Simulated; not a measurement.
# CrKP2S7, a composed functional: a self-consistent calculation at fixed positions

Program: an electronic-structure code (development build), plane waves with its own PAW datasets. The cell is strained, with displaced atoms. It was generated, and needn't be a real material.

## Input

Lengths are in Å, energies in eV and positions fractional. Keys for the starting density, mixing and convergence are left out.

```yaml
crystal:
  lattice:
    - [4.277613, 4.770784, 0.002175]
    - [4.303173, -4.79349, -0.0081]
    - [0.88659, -0.009028, -6.190682]
  atoms:
    - { symbol: Cr, position: [0.503561, 0.49673, 0.994296] }
    - { symbol: K, position: [0.094479, 0.899141, 0.500802] }
    - { symbol: P, position: [0.04897, 0.345581, 0.929991] }
    - { symbol: P, position: [0.644158, 0.952814, 0.074154] }
    - { symbol: S, position: [0.819459, 0.47652, 0.768604] }
    - { symbol: S, position: [0.521189, 0.178999, 0.227393] }
    - { symbol: S, position: [0.513124, 0.855909, 0.810649] }
    - { symbol: S, position: [0.151998, 0.490059, 0.182662] }
    - { symbol: S, position: [0.31249, 0.365938, 0.711842] }
    - { symbol: S, position: [0.621591, 0.691209, 0.288682] }
    - { symbol: S, position: [0.972435, 0.017674, 0.002392] }
kpoints:
  mp_grid: { grid: [3, 3, 3], shift: [0.0, 0.0, 0.0] }
magnetization:
  spin_polarized: false
scf:
  occupations: { method: fermi_dirac, width: 0.1002 }
  lower_state_search: "off"
hamiltonian:
  pseudopotentials: { kind: paw }
  xc:
    exchange: { pbe: { weight: 1.0, kappa: 0.771, mu: 0.1072 } }
    correlation: lda
basis:
  ecutwfc: 420
```

## Result

- Free energy: -12664.1760 eV per cell, -1151.2887 eV per atom (its zero depends on the PAW datasets)
- Energy extrapolated to zero smearing: -12664.0155 eV per cell
- Valence electrons: 75
- k-points at the start of the run: 14
- Spin: not polarised

Electrons near each atom are the smooth valence density's integral over a sphere (radii in Å: Cr 1.40, K 1.40, P 1.39, S 1.32). The spheres may overlap, only waves up to 11 Å⁻¹ are summed, and the values aren't ionic charges.

| Atom | Electrons |
|---|---|
| Cr 1 | 13.41 |
| K 2 | 7.80 |
| P 3 | 5.50 |
| P 4 | 5.63 |
| S 5 | 5.45 |
| S 6 | 5.50 |
| S 7 | 5.44 |
| S 8 | 5.45 |
| S 9 | 5.44 |
| S 10 | 5.46 |
| S 11 | 5.56 |

Long-wave Fourier components of the smooth valence density, as its integral over the cell times exp(-iG·r), in electrons:

| h k l | d, Å | Re | Im |
|---|---|---|---|
| 0 1 0 | 6.366 | -9.88 | 0.94 |
| 1 0 0 | 6.335 | -10.6 | -0.86 |
| 0 0 1 | 6.190 | 19.5 | 0.43 |
| 1 -1 0 | 4.782 | 14.5 | 3.60 |
| 0 1 1 | 4.699 | -9.82 | -9.32 |
| 1 0 1 | 4.679 | -10.4 | 8.33 |
| 1 1 0 | 4.247 | 5.93 | 0.43 |
| 0 1 -1 | 4.216 | -13.1 | -2.22 |
| 1 0 -1 | 4.212 | -12.9 | 2.52 |
| 1 -1 -1 | 3.788 | 6.63 | 10.8 |
| 1 -1 1 | 3.780 | 7.47 | 11.6 |
| 1 1 1 | 3.760 | 9.87 | 0.28 |
| 1 1 -1 | 3.290 | -1.99 | -0.05 |
| 0 2 0 | 3.183 | 15.6 | 10.2 |

This state isn't known to be the ground state.
